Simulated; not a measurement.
# Zn10In2, PBE: a self-consistent calculation at fixed positions

Program: an electronic-structure code (development build), plane waves with its own PAW datasets. The cell is a known structure type with other elements put in, then strained and with its atoms displaced. It was generated, and needn't be a real material.

## Input

Lengths are in Å, energies in eV and positions fractional. Keys for the starting density, mixing and convergence are left out.

```yaml
crystal:
  lattice:
    - [5.399356, 0.035506, 0.040842]
    - [-2.668929, 4.711313, -0.016935]
    - [0.067462, 0.00665, 8.982396]
  atoms:
    - { symbol: Zn, position: [0.310021, 0.670194, 0.63641] }
    - { symbol: Zn, position: [0.671484, 0.335863, 0.131441] }
    - { symbol: Zn, position: [0.187424, 0.837486, 0.95197] }
    - { symbol: Zn, position: [0.332044, 0.170072, 0.457498] }
    - { symbol: Zn, position: [0.161393, 0.337258, 0.957993] }
    - { symbol: Zn, position: [0.806514, 0.155864, 0.450102] }
    - { symbol: Zn, position: [0.658789, 0.837047, 0.956368] }
    - { symbol: Zn, position: [0.820891, 0.654102, 0.443853] }
    - { symbol: Zn, position: [0.003479, 0.007302, 0.182135] }
    - { symbol: Zn, position: [0.996587, 0.000887, 0.682196] }
    - { symbol: In, position: [0.340142, 0.680807, 0.247359] }
    - { symbol: In, position: [0.672678, 0.330267, 0.751914] }
kpoints:
  mp_grid: { grid: [4, 4, 2], shift: [0.0, 0.5, 0.0] }
magnetization:
  spin_polarized: false
scf:
  occupations: { method: fermi_dirac }
  lower_state_search: "off"
hamiltonian:
  pseudopotentials: { kind: paw }
  xc: pbe
basis:
  ecutwfc: 420
```

## Result

- Free energy: -44384.3441 eV per cell, -3698.6953 eV per atom (its zero depends on the PAW datasets)
- Energy extrapolated to zero smearing: -44384.2567 eV per cell
- Valence electrons: 146
- k-points at the start of the run: 16
- Spin: not polarised

Electrons near each atom are the smooth valence density's integral over a sphere (radii in Å: Zn 1.40, In 1.40). The spheres may overlap, only waves up to 11 Å⁻¹ are summed, and the values aren't ionic charges.

| Atom | Electrons |
|---|---|
| Zn 1 | 10.93 |
| Zn 2 | 10.95 |
| Zn 3 | 11.20 |
| Zn 4 | 11.20 |
| Zn 5 | 11.21 |
| Zn 6 | 11.19 |
| Zn 7 | 11.21 |
| Zn 8 | 11.17 |
| Zn 9 | 11.20 |
| Zn 10 | 11.16 |
| In 11 | 11.37 |
| In 12 | 11.35 |

Long-wave Fourier components of the smooth valence density, as its integral over the cell times exp(-iG·r), in electrons:

| h k l | d, Å | Re | Im |
|---|---|---|---|
| 0 0 1 | 8.982 | 0.94 | -0.78 |
| 0 1 0 | 4.729 | 11.2 | -0.32 |
| 1 0 0 | 4.715 | 8.27 | 0.28 |
| 1 -1 0 | 4.662 | 5.12 | 0.47 |
| 0 0 2 | 4.491 | 14.7 | -1.66 |
| 1 0 1 | 4.199 | 2.62 | -4.83 |
| 0 1 1 | 4.187 | -0.69 | 5.07 |
| 0 1 -1 | 4.182 | 0.45 | 4.83 |
| 1 -1 1 | 4.159 | -1.61 | 5.39 |
| 1 0 -1 | 4.151 | -2.63 | -7.09 |
| 1 -1 -1 | 4.117 | 0.23 | 8.98 |
| 1 0 2 | 3.275 | -0.66 | -2.54 |
| 0 1 2 | 3.259 | 3.57 | -1.45 |
| 1 -1 2 | 3.255 | 4.39 | 0.58 |

This state isn't known to be the ground state.
